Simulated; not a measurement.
# Lu3Ag3Sn3, r2SCAN: a self-consistent calculation at fixed positions

Program: an electronic-structure code (development build), plane waves with its own PAW datasets. The cell is a known structure type with other elements put in, at an estimated volume. It was generated, and needn't be a real material.

## Input

Lengths are in Å, energies in eV and positions fractional. Keys for the starting density, mixing and convergence are left out.

```yaml
crystal:
  lattice:
    - [7.350314, 0.0, 0.0]
    - [-3.675157, 6.36556, 0.0]
    - [0.0, 0.0, 4.343367]
  atoms:
    - { symbol: Lu, position: [0.41674, 0.0, 0.0] }
    - { symbol: Lu, position: [0.58326, 0.58326, 0.0] }
    - { symbol: Lu, position: [0.0, 0.41674, 0.0] }
    - { symbol: Ag, position: [0.75131, 0.0, 0.5] }
    - { symbol: Ag, position: [0.24869, 0.24869, 0.5] }
    - { symbol: Ag, position: [0.0, 0.75131, 0.5] }
    - { symbol: Sn, position: [0.6667, 0.3333, 0.5] }
    - { symbol: Sn, position: [0.3333, 0.6667, 0.5] }
    - { symbol: Sn, position: [0.0, 0.0, 0.0] }
kpoints:
  mp_grid: { grid: [3, 3, 4], shift: [0.0, 0.0, 0.0] }
magnetization:
  spin_polarized: false
scf:
  occupations: { method: cold, width: 0.0577 }
  lower_state_search: "off"
hamiltonian:
  pseudopotentials: { kind: paw }
  xc: r2scan
basis:
  ecutwfc: 500
```

## Result

- Free energy: -85163.5918 eV per cell, -9462.6213 eV per atom (its zero depends on the PAW datasets)
- Energy extrapolated to zero smearing: -85163.5902 eV per cell
- Valence electrons: 174
- k-points at the start of the run: 12
- Spin: not polarised

Electrons near each atom are the smooth valence density's integral over a sphere (radii in Å: Lu 1.40, Ag 1.40, Sn 1.40). The spheres may overlap, only waves up to 11 Å⁻¹ are summed, and the values aren't ionic charges.

| Atom | Electrons |
|---|---|
| Lu 1 | 22.77 |
| Lu 2 | 22.78 |
| Lu 3 | 22.77 |
| Ag 4 | 18.14 |
| Ag 5 | 18.14 |
| Ag 6 | 18.14 |
| Sn 7 | 12.52 |
| Sn 8 | 12.52 |
| Sn 9 | 12.46 |

Long-wave Fourier components of the smooth valence density, as the integral over the cell of the density times exp(-iG·r), in electrons:

| h k l | d, Å | Re | Im |
|---|---|---|---|
| 1 0 0 | 6.366 | 0.97 | 0.00 |
| 0 1 0 | 6.366 | 0.97 | 0.00 |
| 1 -1 0 | 6.366 | 0.95 | 0.00 |
| 0 0 1 | 4.343 | 4.00 | 0.00 |
| 1 1 0 | 3.675 | -8.69 | -6.99 |
| 2 -1 0 | 3.675 | -8.69 | 6.99 |
| 1 -2 0 | 3.675 | -8.69 | -6.99 |
| 1 0 1 | 3.588 | -9.30 | 0.00 |
| 1 0 -1 | 3.588 | -9.30 | 0.00 |
| 0 1 1 | 3.588 | -9.30 | 0.00 |
| 0 1 -1 | 3.588 | -9.30 | 0.00 |
| 1 -1 1 | 3.588 | -9.28 | 0.00 |
| 1 -1 -1 | 3.588 | -9.28 | 0.00 |
| 2 0 0 | 3.183 | 22.1 | 0.00 |

This state isn't known to be the ground state.
